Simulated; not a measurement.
# Rh3CaSi2, HSE06: a self-consistent calculation at fixed positions

Program: an electronic-structure code (development build), plane waves with its own PAW datasets. The cell is a known structure type with other elements put in, then strained and with its atoms displaced. It was generated, and needn't be a real material.

## Input

Lengths are in Å, energies in eV and positions fractional. Keys for the starting density, mixing and convergence are left out.

```yaml
crystal:
  lattice:
    - [6.038014, 0.012552, -0.000472]
    - [-3.008136, 5.232844, -0.006572]
    - [-0.000248, -0.004134, 3.171991]
  atoms:
    - { symbol: Rh, position: [0.500374, 0.005111, 0.981449] }
    - { symbol: Rh, position: [0.510007, 0.502917, 0.019216] }
    - { symbol: Rh, position: [0.974364, 0.477422, 0.982224] }
    - { symbol: Ca, position: [0.014598, 0.006294, 0.507962] }
    - { symbol: Si, position: [0.336291, 0.666346, 0.4988] }
    - { symbol: Si, position: [0.683002, 0.340733, 0.512669] }
kpoints:
  mp_grid: { grid: [2, 2, 4], shift: [0, 0, 0] }
magnetization:
  spin_polarized: false
scf:
  occupations: { method: gaussian, width: 0.0391 }
hamiltonian:
  pseudopotentials: { kind: paw }
  xc: hse06
basis:
  ecutwfc: 420
```

## Result

The hybrid ran on the mesh above. Its free energy and density were then corrected to a 4×4×6 mesh, by adding the change that a PBE run showed between the two meshes.

- Free energy: -22309.6673 eV per cell, -3718.2779 eV per atom (its zero depends on the PAW datasets)
- Valence electrons: 69
- k-points at the start of the run: 12
- Spin: not polarised

Electrons near each atom are the smooth valence density's integral over a sphere (radii in Å: Rh 1.40, Ca 1.40, Si 1.40). The spheres may overlap, only waves up to 11 Å⁻¹ are summed, and the values aren't ionic charges.

| Atom | Electrons |
|---|---|
| Rh 1 | 16.58 |
| Rh 2 | 16.58 |
| Rh 3 | 16.72 |
| Ca 4 | 8.34 |
| Si 5 | 3.87 |
| Si 6 | 4.46 |

Long-wave Fourier components of the smooth valence density, as its integral over the cell times exp(-iG·r), in electrons:

| h k l | d, Å | Re | Im |
|---|---|---|---|
| 1 0 0 | 5.241 | -9.31 | 2.74 |
| 0 1 0 | 5.239 | -9.28 | -2.52 |
| 1 -1 0 | 5.222 | -9.41 | -1.68 |
| 0 0 1 | 3.172 | 25.2 | 1.63 |
| 1 1 0 | 3.029 | -2.87 | -4.72 |
| 2 -1 0 | 3.019 | -3.12 | -1.57 |
| 1 -2 0 | 3.018 | -3.33 | -1.80 |
| 0 1 -1 | 2.716 | -14.3 | -2.79 |
| 1 0 -1 | 2.715 | -14.1 | 1.26 |
| 1 -1 1 | 2.712 | -14.0 | -3.91 |
| 1 0 1 | 2.712 | -14.4 | 3.98 |
| 0 1 1 | 2.710 | -13.7 | 0.15 |
| 1 -1 -1 | 2.710 | -14.1 | 2.58 |
| 2 0 0 | 2.620 | 31.8 | 1.04 |

This state isn't known to be the ground state.
